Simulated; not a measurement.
# P7Sb7, PBE: a self-consistent calculation at fixed positions

Program: an electronic-structure code (development build), plane waves with its own PAW datasets. The cell is a slab in vacuum. It was generated, and needn't be a real material.

## Input

Lengths are in Å, energies in eV and positions fractional. Keys for the starting density, mixing and convergence are left out.

```yaml
crystal:
  lattice:
    - [4.20299, 0.0, 0.0]
    - [2.016836, 3.618593, 0.0]
    - [0.0, 0.0, 37.99089868]
  atoms:
    - { symbol: P, position: [0.080786, 0.074112, 0.2237378] }
    - { symbol: P, position: [0.389484, 0.407126, 0.29883757] }
    - { symbol: P, position: [0.726558, 0.604183, 0.38313932] }
    - { symbol: P, position: [0.963402, 0.988624, 0.47004179] }
    - { symbol: P, position: [0.29693, 0.399372, 0.55012095] }
    - { symbol: P, position: [0.5658, 0.651324, 0.64830059] }
    - { symbol: P, position: [0.840018, 0.080693, 0.74480471] }
    - { symbol: Sb, position: [0.729295, 0.677267, 0.25474935] }
    - { symbol: Sb, position: [0.037875, 0.124051, 0.33766145] }
    - { symbol: Sb, position: [0.352951, 0.416115, 0.4271304] }
    - { symbol: Sb, position: [0.72696, 0.591748, 0.51740427] }
    - { symbol: Sb, position: [0.988593, 0.896536, 0.6064208] }
    - { symbol: Sb, position: [0.208821, 0.375526, 0.69603223] }
    - { symbol: Sb, position: [0.496298, 0.756307, 0.7762622] }
kpoints:
  mp_grid: { grid: [5, 5, 1], shift: [0.0, 0.5, 0.0] }
magnetization:
  spin_polarized: false
scf:
  occupations: { method: methfessel_paxton, width: 0.0535 }
  lower_state_search: "off"
hamiltonian:
  pseudopotentials: { kind: paw }
  xc: pbe
efield:
  axis: 3
  dipole_correction: true
basis:
  ecutwfc: 420
```

## Result

- Free energy: -50675.7917 eV per cell, -3619.6994 eV per atom (its zero depends on the PAW datasets)
- Energy extrapolated to zero smearing: -50675.7909 eV per cell
- Valence electrons: 140
- k-points at the start of the run: 13
- Spin: not polarised

Electrons near each atom are the smooth valence density's integral over a sphere (radii in Å: P 1.39, Sb 1.40). The spheres may overlap, only waves up to 11 Å⁻¹ are summed, and the values aren't ionic charges.

| Atom | Electrons |
|---|---|
| P 1 | 4.25 |
| P 2 | 4.29 |
| P 3 | 4.36 |
| P 4 | 4.25 |
| P 5 | 4.39 |
| P 6 | 4.21 |
| P 7 | 4.32 |
| Sb 8 | 13.02 |
| Sb 9 | 13.00 |
| Sb 10 | 12.94 |
| Sb 11 | 13.03 |
| Sb 12 | 12.88 |
| Sb 13 | 12.84 |
| Sb 14 | 12.97 |

Long-wave Fourier components of the smooth valence density, as its integral over the cell times exp(-iG·r), in electrons:

| h k l | d, Å | Re | Im |
|---|---|---|---|
| 0 0 1 | 37.991 | -67.8 | 2.05 |
| 0 0 2 | 18.995 | -25.9 | 3.70 |
| 0 0 3 | 12.664 | 13.1 | -2.12 |
| 0 0 4 | 9.498 | 22.3 | -5.24 |
| 0 0 5 | 7.598 | -0.45 | 0.67 |
| 0 0 6 | 6.332 | -13.9 | 4.77 |
| 0 0 7 | 5.427 | -7.63 | 3.12 |
| 0 0 8 | 4.749 | 7.69 | -4.53 |
| 0 0 9 | 4.221 | 9.97 | -3.11 |
| 0 0 10 | 3.799 | 2.09 | -13.5 |
| 1 0 0 | 3.671 | 4.16 | 1.22 |
| 1 0 1 | 3.654 | 1.45 | -6.77 |
| 1 0 -1 | 3.654 | -17.1 | 7.55 |
| 0 1 0 | 3.619 | -13.6 | 10.1 |

This state isn't known to be the ground state.
